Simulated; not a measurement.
# CoO3, a composed functional: a self-consistent calculation at fixed positions

Program: an electronic-structure code (development build), plane waves with its own PAW datasets. The system is an isolated atom, molecule or cluster in a periodic box.

## Input

Lengths are in Å, energies in eV and positions fractional. Keys for the starting density, mixing and convergence are left out.

```yaml
crystal:
  lattice:
    - [11.384837, 0.0, 0.0]
    - [0.0, 12.082813, 0.0]
    - [0.0, 0.0, 11.475747]
  atoms:
    - { symbol: Co, position: [0.548789882, 0.476812404, 0.470439086], spin: 3 }
    - { symbol: O, position: [0.42076298, 0.479054698, 0.417429727] }
    - { symbol: O, position: [0.534570516, 0.396457172, 0.582570273] }
    - { symbol: O, position: [0.57923702, 0.603542828, 0.521656994] }
kpoints:
  mp_grid: { grid: [1, 1, 1], shift: [0, 0, 0] }
magnetization:
  spin_polarized: true
scf:
  occupations: { method: fermi_dirac, width: 0.0759 }
hamiltonian:
  pseudopotentials: { kind: paw }
  xc:
    exchange: hjs_pbesol
    correlation: pbesol
    exx: { coeff: 0.154, omega: 0.209 }
basis:
  ecutwfc: 420
```

## Result

- Free energy: -6773.5086 eV per cell, -1693.3772 eV per atom (its zero depends on the PAW datasets)
- Energy extrapolated to zero smearing: -6773.5086 eV per cell
- Valence electrons: 35
- k-points at the start of the run: 1
- Spin: collinear
- Total spin moment of the cell: about 3.0 μB

Electrons near each atom are the smooth valence density's integral over a sphere (radii in Å: Co 1.39, O 0.95). The spheres may overlap, only waves up to 11 Å⁻¹ are summed, and the values aren't ionic charges. The spin moments are the program's own, from other spheres that don't overlap.

| Atom | Electrons | Spin moment, μB |
|---|---|---|
| Co 1 | 18.91 | 1.18 |
| O 2 | 5.56 | 0.36 |
| O 3 | 5.50 | 0.41 |
| O 4 | 5.44 | 0.45 |

Long-wave Fourier components of the smooth valence density, as its integral over the cell times exp(-iG·r), in electrons:

| h k l | d, Å | Re | Im |
|---|---|---|---|
| 0 1 0 | 12.083 | -31.5 | -3.09 |
| 0 0 1 | 11.476 | -32.2 | -2.07 |
| 1 0 0 | 11.385 | -31.8 | 6.07 |
| 0 1 1 | 8.321 | 29.6 | 5.18 |
| 0 1 -1 | 8.321 | 28.6 | -0.29 |
| 1 1 0 | 8.286 | 28.0 | -1.91 |
| 1 -1 0 | 8.286 | 29.3 | -8.26 |
| 1 0 1 | 8.082 | 27.7 | -4.31 |
| 1 0 -1 | 8.082 | 30.9 | -7.76 |
| 1 1 1 | 6.718 | -25.0 | 0.41 |
| 1 1 -1 | 6.718 | -26.6 | 4.69 |
| 1 -1 1 | 6.718 | -25.2 | 5.11 |
| 1 -1 -1 | 6.718 | -29.1 | 10.3 |
| 0 2 0 | 6.041 | 22.9 | 5.75 |

This state isn't known to be the ground state.
